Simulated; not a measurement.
# RhTa, r2SCAN: a self-consistent calculation at fixed positions

Program: an electronic-structure code (development build), plane waves with its own PAW datasets. The cell is a known structure type with other elements put in, at an estimated volume. It was generated, and needn't be a real material.

## Input

Lengths are in Å, energies in eV and positions fractional. Keys for the starting density, mixing and convergence are left out.

```yaml
crystal:
  lattice:
    - [3.101276, 0.0, 0.0]
    - [0.0, 3.101276, 0.0]
    - [0.0, 0.0, 3.101276]
  atoms:
    - { symbol: Rh, position: [0.0, 0.0, 0.0] }
    - { symbol: Ta, position: [0.5, 0.5, 0.5] }
kpoints:
  mp_grid: { grid: [6, 6, 6], shift: [0.5, 0.5, 0.5] }
magnetization:
  spin_polarized: false
scf:
  occupations: { method: fermi_dirac, width: 0.0316 }
  lower_state_search: "off"
hamiltonian:
  pseudopotentials: { kind: paw }
  xc: r2scan
basis:
  ecutwfc: 500
```

## Result

- Free energy: -16359.9281 eV per cell, -8179.9641 eV per atom (its zero depends on the PAW datasets)
- Energy extrapolated to zero smearing: -16359.9188 eV per cell
- Valence electrons: 30
- k-points at the start of the run: 10
- Spin: not polarised

Electrons near each atom are the smooth valence density's integral over a sphere (radii in Å: Rh 1.40, Ta 1.40). The spheres may overlap, only waves up to 11 Å⁻¹ are summed, and the values aren't ionic charges.

| Atom | Electrons |
|---|---|
| Rh 1 | 16.73 |
| Ta 2 | 11.39 |

Long-wave Fourier components of the smooth valence density, as the integral over the cell of the density times exp(-iG·r), in electrons:

| h k l | d, Å | Re | Im |
|---|---|---|---|
| 0 0 1 | 3.101 | 4.23 | 0.00 |
| 0 1 0 | 3.101 | 4.23 | 0.00 |
| 1 0 0 | 3.101 | 4.23 | 0.00 |
| 0 1 1 | 2.193 | 11.7 | 0.00 |
| 0 1 -1 | 2.193 | 11.7 | 0.00 |
| 1 0 1 | 2.193 | 11.7 | 0.00 |
| 1 0 -1 | 2.193 | 11.7 | 0.00 |
| 1 1 0 | 2.193 | 11.7 | 0.00 |
| 1 -1 0 | 2.193 | 11.7 | 0.00 |
| 1 1 1 | 1.790 | 2.77 | 0.00 |
| 1 1 -1 | 1.790 | 2.77 | 0.00 |
| 1 -1 1 | 1.790 | 2.77 | 0.00 |
| 1 -1 -1 | 1.790 | 2.77 | 0.00 |
| 0 0 2 | 1.551 | 5.87 | 0.00 |

This state isn't known to be the ground state.
